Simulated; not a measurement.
# SbMg2, a composed functional: a self-consistent calculation at fixed positions

Program: an electronic-structure code (development build), plane waves with its own PAW datasets. The cell is a known structure type with other elements put in, at an estimated volume. It was generated, and needn't be a real material.

## Input

Lengths are in Å, energies in eV and positions fractional. Keys for the starting density, mixing and convergence are left out.

```yaml
crystal:
  lattice:
    - [0.0, 3.357718, 3.357718]
    - [3.357718, 0.0, 3.357718]
    - [3.357718, 3.357718, 0.0]
  atoms:
    - { symbol: Sb, position: [0.0, 0.0, 0.0] }
    - { symbol: Mg, position: [0.25, 0.25, 0.25] }
    - { symbol: Mg, position: [0.75, 0.75, 0.75] }
kpoints:
  mp_grid: { grid: [5, 5, 5], shift: [0.0, 0.0, 0.0] }
magnetization:
  spin_polarized: false
scf:
  occupations: { method: fermi_dirac }
  lower_state_search: "off"
hamiltonian:
  pseudopotentials: { kind: paw }
  xc:
    exchange: { pbe: { weight: 1.0, kappa: 0.942, mu: 0.1575 } }
    correlation: pbesol
basis:
  ecutwfc: 420
```

## Result

- Free energy: -10276.3836 eV per cell, -3425.4612 eV per atom (its zero depends on the PAW datasets)
- Energy extrapolated to zero smearing: -10276.3516 eV per cell
- Valence electrons: 35
- k-points at the start of the run: 10
- Spin: not polarised

Electrons near each atom are the smooth valence density's integral over a sphere (radii in Å: Sb 1.40, Mg 1.40). The spheres may overlap, only waves up to 11 Å⁻¹ are summed, and the values aren't ionic charges.

| Atom | Electrons |
|---|---|
| Sb 1 | 13.28 |
| Mg 2 | 8.91 |
| Mg 3 | 8.91 |

Long-wave Fourier components of the smooth valence density, as its integral over the cell times exp(-iG·r), in electrons:

| h k l | d, Å | Re | Im |
|---|---|---|---|
| 1 1 1 | 3.877 | 10.7 | 0.00 |
| 0 0 1 | 3.877 | 10.7 | 0.00 |
| 0 1 0 | 3.877 | 10.7 | 0.00 |
| 1 0 0 | 3.877 | 10.7 | 0.00 |
| 0 1 1 | 3.358 | -5.05 | 0.00 |
| 1 0 1 | 3.358 | -5.05 | 0.00 |
| 1 1 0 | 3.358 | -5.05 | 0.00 |
| 1 1 2 | 2.374 | 19.7 | 0.00 |
| 1 -1 0 | 2.374 | 19.7 | 0.00 |
| 0 1 -1 | 2.374 | 19.7 | 0.00 |
| 1 0 -1 | 2.374 | 19.7 | 0.00 |
| 1 2 1 | 2.374 | 19.7 | 0.00 |
| 2 1 1 | 2.374 | 19.7 | 0.00 |
| 0 2 1 | 2.025 | 5.84 | 0.00 |

This state isn't known to be the ground state.
